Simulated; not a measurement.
# MgI2Rh2Br4, a composed functional: a self-consistent calculation at fixed positions

Program: an electronic-structure code (development build), plane waves with its own PAW datasets. The cell is a stack of two films. It was generated, and needn't be a real material.

## Input

Lengths are in Å, energies in eV and positions fractional. Keys for the starting density, mixing and convergence are left out.

```yaml
crystal:
  lattice:
    - [3.969735, -0.024101, -0.029261]
    - [-1.088502, 6.86281, 0.060669]
    - [-0.072757, 0.074226, 9.674681]
  atoms:
    - { symbol: Mg, position: [0.809033, 0.356708, 0.188079] }
    - { symbol: I, position: [0.261151, 0.044385, 0.155635] }
    - { symbol: I, position: [0.510355, 0.604243, 0.210689] }
    - { symbol: Rh, position: [0.806488, 0.261524, 0.609886] }
    - { symbol: Rh, position: [0.440624, 0.285818, 0.920793] }
    - { symbol: Br, position: [0.794063, 0.475411, 0.409691] }
    - { symbol: Br, position: [0.380842, 0.510738, 0.702368] }
    - { symbol: Br, position: [0.366477, 0.029852, 0.55015] }
    - { symbol: Br, position: [0.854413, 0.997393, 0.783174] }
kpoints:
  mp_grid: { grid: [5, 3, 2], shift: [0.5, 0.5, 0.5] }
magnetization:
  spin_polarized: false
scf:
  occupations: { method: fermi_dirac }
  lower_state_search: "off"
hamiltonian:
  pseudopotentials: { kind: paw }
  xc: { exchange: pbe, correlation: none }
basis:
  ecutwfc: 420
```

## Result

- Free energy: -40399.6967 eV per cell, -4488.8552 eV per atom (its zero depends on the PAW datasets)
- Energy extrapolated to zero smearing: -40399.5248 eV per cell
- Valence electrons: 106
- k-points at the start of the run: 15
- Spin: not polarised

Electrons near each atom are the smooth valence density's integral over a sphere (radii in Å: Mg 1.40, I 1.40, Rh 1.40, Br 1.40). The spheres may overlap, only waves up to 11 Å⁻¹ are summed, and the values aren't ionic charges.

| Atom | Electrons |
|---|---|
| Mg 1 | 9.42 |
| I 2 | 15.12 |
| I 3 | 15.35 |
| Rh 4 | 16.24 |
| Rh 5 | 15.79 |
| Br 6 | 6.40 |
| Br 7 | 6.01 |
| Br 8 | 6.20 |
| Br 9 | 6.03 |

Long-wave Fourier components of the smooth valence density, as its integral over the cell times exp(-iG·r), in electrons:

| h k l | d, Å | Re | Im |
|---|---|---|---|
| 0 0 1 | 9.673 | 6.19 | -8.56 |
| 0 1 0 | 6.856 | -7.51 | -33.8 |
| 0 1 1 | 5.634 | 17.3 | 4.60 |
| 0 1 -1 | 5.553 | -11.4 | -9.34 |
| 0 0 2 | 4.837 | -15.2 | -26.0 |
| 0 1 2 | 3.981 | 1.43 | -17.9 |
| 0 1 -2 | 3.924 | 12.7 | -4.89 |
| 1 0 0 | 3.917 | -19.9 | 4.52 |
| 1 -1 0 | 3.667 | 1.46 | -15.0 |
| 1 0 -1 | 3.646 | -7.57 | -20.4 |
| 1 0 1 | 3.615 | -17.8 | -10.3 |
| 1 -1 -1 | 3.451 | 26.8 | -7.38 |
| 0 2 0 | 3.428 | 2.05 | -3.28 |
| 1 -1 1 | 3.407 | 9.65 | -15.0 |

This state isn't known to be the ground state.
